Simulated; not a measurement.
# Cr2Se2, PBE: a self-consistent calculation at fixed positions

Program: an electronic-structure code (development build), plane waves with its own PAW datasets. The cell matches entry 9008890 of the Crystallography Open Database, at 1.047 times its volume per atom.

## Input

Lengths are in Å, energies in eV and positions fractional. Keys for the starting density, mixing and convergence are left out.

```yaml
crystal:
  lattice:
    - [3.74075048, 0.0, 0.0]
    - [-1.87037524, 3.23958739, 0.0]
    - [0.0, 0.0, 6.11172017]
  atoms:
    - { symbol: Cr, position: [0.0, 0.0, 0.0], spin: 3, spin_axis: [1.0, 0.0, 0.0] }
    - { symbol: Cr, position: [0.0, 0.0, 0.5], spin: 3, spin_axis: [-0.5, 0.86602, 0.0] }
    - { symbol: Se, position: [0.33333, 0.66667, 0.25] }
    - { symbol: Se, position: [0.66666, 0.33333, 0.75] }
kpoints:
  mp_grid: { grid: [6, 6, 3], shift: [0.0, 0.0, 0.0] }
magnetization:
  noncollinear: true
  spin_orbit: false
scf:
  occupations: { method: methfessel_paxton, width: 0.0132 }
hamiltonian:
  pseudopotentials: { kind: paw }
  xc: pbe
basis:
  ecutwfc: 420
```

## Result

- Free energy: -17694.8267 eV per cell, -4423.7067 eV per atom (its zero depends on the PAW datasets)
- Energy extrapolated to zero smearing: -17694.8267 eV per cell
- Valence electrons: 60
- k-points at the start of the run: 14
- Spin: spinor wavefunctions
- Total spin moment of the cell: about (3.2, 5.5, 0.0) μB

Electrons near each atom are the smooth valence density's integral over a sphere (radii in Å: Cr 1.40, Se 1.40). The spheres may overlap, only waves up to 11 Å⁻¹ are summed, and the values aren't ionic charges. The spin moments are the program's own, under a smooth weight round each atom that overlaps its neighbours', so an atom can show some of a neighbour's spin and they needn't add up to the total.

| Atom | Electrons | Spin moment (x, y, z), μB |
|---|---|---|
| Cr 1 | 13.14 | 2.75, 1.56, 0.00 |
| Cr 2 | 13.14 | -0.02, 3.16, 0.00 |
| Se 3 | 15.22 | 0.01, 0.01, 0.00 |
| Se 4 | 15.22 | 0.01, 0.01, 0.00 |

Long-wave Fourier components of the smooth valence density, as its integral over the cell times exp(-iG·r), in electrons:

| h k l | d, Å | Re | Im |
|---|---|---|---|
| 0 1 0 | 3.240 | 8.26 | 0.00 |
| 1 0 0 | 3.240 | 8.26 | 0.00 |
| 1 -1 0 | 3.240 | 8.26 | 0.00 |
| 0 0 2 | 3.056 | -3.07 | 0.00 |
| 0 1 1 | 2.862 | 18.3 | 0.00 |
| 0 1 -1 | 2.862 | -18.3 | 0.00 |
| 1 0 1 | 2.862 | -18.3 | 0.00 |
| 1 0 -1 | 2.862 | 18.3 | 0.00 |
| 1 -1 1 | 2.862 | 18.3 | 0.00 |
| 1 -1 -1 | 2.862 | -18.3 | 0.00 |
| 0 1 2 | 2.223 | 23.4 | 0.00 |
| 0 1 -2 | 2.223 | 23.4 | 0.00 |
| 1 0 2 | 2.223 | 23.4 | 0.00 |
| 1 0 -2 | 2.223 | 23.4 | 0.00 |

This state isn't known to be the ground state.
